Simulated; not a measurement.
# S8B4Ba2, a composed functional: a self-consistent calculation at fixed positions

Program: an electronic-structure code (development build), plane waves with its own PAW datasets. The cell is a known structure type with other elements put in, then strained and with its atoms displaced. It was generated, and needn't be a real material.

## Input

Lengths are in Å, energies in eV and positions fractional. Keys for the starting density, mixing and convergence are left out.

```yaml
crystal:
  lattice:
    - [6.90527, -0.139389, -0.117641]
    - [3.617259, -8.01811, 0.057554]
    - [2.341008, 0.038245, -5.966885]
  atoms:
    - { symbol: S, position: [0.268127, 0.038507, 0.777535] }
    - { symbol: S, position: [0.306862, 0.966685, 0.269156] }
    - { symbol: B, position: [0.860212, 0.731123, 0.642382] }
    - { symbol: B, position: [0.592658, 0.262262, 0.135516] }
    - { symbol: B, position: [0.463718, 0.03168, 0.924471] }
    - { symbol: B, position: [0.512596, 0.944398, 0.436177] }
    - { symbol: S, position: [0.435277, 0.27456, 0.932426] }
    - { symbol: S, position: [0.698126, 0.729066, 0.479207] }
    - { symbol: Ba, position: [0.911663, 0.306201, 0.526061] }
    - { symbol: Ba, position: [0.204463, 0.6805, 0.027124] }
    - { symbol: S, position: [0.680663, 0.121626, 0.342041] }
    - { symbol: S, position: [0.765471, 0.891429, 0.841961] }
    - { symbol: S, position: [0.12944, 0.577853, 0.565465] }
    - { symbol: S, position: [0.74228, 0.423021, 0.05486] }
kpoints:
  mp_grid: { grid: [3, 3, 3], shift: [0.0, 0.0, 0.5] }
magnetization:
  spin_polarized: false
scf:
  occupations: { method: fermi_dirac }
  lower_state_search: "off"
hamiltonian:
  pseudopotentials: { kind: paw }
  xc: { exchange: { b88: 0.53, slater: 0.47 }, correlation: pbesol }
basis:
  ecutwfc: 420
```

## Result

- Free energy: -19412.5642 eV per cell, -1386.6117 eV per atom (its zero depends on the PAW datasets)
- Energy extrapolated to zero smearing: -19412.5642 eV per cell
- Valence electrons: 80
- k-points at the start of the run: 14
- Spin: not polarised

Electrons near each atom are the smooth valence density's integral over a sphere (radii in Å: S 1.32, B 1.15, Ba 1.40). The spheres may overlap, only waves up to 11 Å⁻¹ are summed, and the values aren't ionic charges.

| Atom | Electrons |
|---|---|
| S 1 | 5.40 |
| S 2 | 5.32 |
| B 3 | 3.62 |
| B 4 | 2.97 |
| B 5 | 3.05 |
| B 6 | 2.81 |
| S 7 | 5.39 |
| S 8 | 5.69 |
| Ba 9 | 7.30 |
| Ba 10 | 7.28 |
| S 11 | 5.45 |
| S 12 | 5.73 |
| S 13 | 5.56 |
| S 14 | 5.26 |

Long-wave Fourier components of the smooth valence density, as the integral over the cell of the density times exp(-iG·r), in electrons:

| h k l | d, Å | Re | Im |
|---|---|---|---|
| 0 1 0 | 7.941 | 5.57 | -0.40 |
| 1 1 0 | 6.022 | -6.30 | 2.42 |
| 0 0 1 | 5.924 | 0.00 | 1.81 |
| 1 0 0 | 5.822 | -3.69 | 3.55 |
| 1 1 1 | 5.234 | 6.46 | 0.27 |
| 1 0 1 | 5.187 | -7.39 | -2.97 |
| 0 1 -1 | 4.818 | 2.69 | -1.70 |
| 0 1 1 | 4.682 | -3.06 | -1.91 |
| 1 2 0 | 4.176 | -13.5 | -9.70 |
| 1 -1 0 | 3.979 | -13.8 | -6.59 |
| 0 2 0 | 3.970 | -2.97 | -0.45 |
| 1 2 1 | 3.848 | -2.04 | 2.97 |
| 1 -1 1 | 3.792 | 0.69 | -2.50 |
| 1 1 -1 | 3.636 | 9.51 | 12.8 |

This state isn't known to be the ground state.
